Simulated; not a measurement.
# P6Tb2H6, a composed functional +U: a self-consistent calculation at fixed positions

Program: an electronic-structure code (development build), plane waves with its own PAW datasets. The cell is a known structure type with other elements put in, at an estimated volume. It was generated, and needn't be a real material.

## Input

Lengths are in Å, energies in eV and positions fractional. Keys for the starting density, mixing and convergence are left out.

```yaml
crystal:
  lattice:
    - [7.155406, 0.0, 0.0]
    - [-3.577703, 6.196766, 0.0]
    - [0.0, 0.0, 4.083618]
  atoms:
    - { symbol: P, position: [0.3946, 0.3117, 0.25] }
    - { symbol: P, position: [0.0829, 0.3946, 0.75] }
    - { symbol: P, position: [0.6883, 0.0829, 0.25] }
    - { symbol: P, position: [0.6054, 0.6883, 0.75] }
    - { symbol: P, position: [0.9171, 0.6054, 0.25] }
    - { symbol: P, position: [0.3117, 0.9171, 0.75] }
    - { symbol: Tb, position: [0.3333, 0.6667, 0.25] }
    - { symbol: Tb, position: [0.6666, 0.3333, 0.75] }
    - { symbol: H, position: [0.2754, 0.1426, 0.25] }
    - { symbol: H, position: [0.1328, 0.2754, 0.75] }
    - { symbol: H, position: [0.8574, 0.1328, 0.25] }
    - { symbol: H, position: [0.7246, 0.8574, 0.75] }
    - { symbol: H, position: [0.8672, 0.7246, 0.25] }
    - { symbol: H, position: [0.1426, 0.8672, 0.75] }
kpoints:
  mp_grid: { grid: [3, 3, 5], shift: [0.0, 0.0, 0.5] }
magnetization:
  spin_polarized: false
scf:
  occupations: { method: fermi_dirac, width: 0.0196 }
hamiltonian:
  pseudopotentials: { kind: paw }
  xc:
    exchange: { pbe: { weight: 1.0, kappa: 0.75, mu: 0.1902 } }
    correlation: pbe
  hubbard:
    projectors: all-electron-ortho-atomic
    sites: [{ species: Tb, l: f, u: 8.07, j: 0.76 }]
basis:
  ecutwfc: 420
```

## Result

- Free energy: -24382.8068 eV per cell, -1741.6291 eV per atom (its zero depends on the PAW datasets)
- Energy extrapolated to zero smearing: -24382.8035 eV per cell
- Valence electrons: 74
- k-points at the start of the run: 23 (the crystal's symmetry wasn't imposed)
- Spin: not polarised

Electrons near each atom are the smooth valence density's integral over a sphere (radii in Å: P 1.39, Tb 1.40, H 0.66). The spheres may overlap, only waves up to 11 Å⁻¹ are summed, and the values aren't ionic charges.

| Atom | Electrons |
|---|---|
| P 1 | 4.99 |
| P 2 | 4.99 |
| P 3 | 4.99 |
| P 4 | 4.99 |
| P 5 | 4.99 |
| P 6 | 4.99 |
| Tb 7 | 17.00 |
| Tb 8 | 17.00 |
| H 9 | 1.07 |
| H 10 | 1.07 |
| H 11 | 1.07 |
| H 12 | 1.07 |
| H 13 | 1.07 |
| H 14 | 1.07 |

Eigenvalues of the Hubbard occupation matrices (for one spin):

- Tb 7 4f: 0.00 0.01 0.01 1.00 1.00 1.00 1.00
- Tb 8 4f: 0.00 0.01 0.01 0.99 1.00 1.00 1.00

Long-wave Fourier components of the smooth valence density, as its integral over the cell times exp(-iG·r), in electrons:

| h k l | d, Å | Re | Im |
|---|---|---|---|
| 0 1 0 | 6.197 | -16.8 | 0.00 |
| 1 0 0 | 6.197 | -16.8 | -0.01 |
| 1 -1 0 | 6.197 | -16.8 | 0.00 |
| 1 1 0 | 3.578 | 19.5 | 0.01 |
| 1 -2 0 | 3.578 | 19.5 | 0.01 |
| 2 -1 0 | 3.578 | 19.5 | 0.02 |
| 0 1 1 | 3.410 | 17.4 | -0.02 |
| 0 1 -1 | 3.410 | -17.4 | -0.02 |
| 1 0 1 | 3.410 | -17.4 | 0.02 |
| 1 0 -1 | 3.410 | 17.4 | 0.03 |
| 1 -1 1 | 3.410 | 17.4 | -0.01 |
| 1 -1 -1 | 3.410 | -17.4 | -0.03 |
| 0 2 0 | 3.098 | -13.5 | 0.00 |
| 2 0 0 | 3.098 | -13.5 | -0.01 |

This state isn't known to be the ground state.
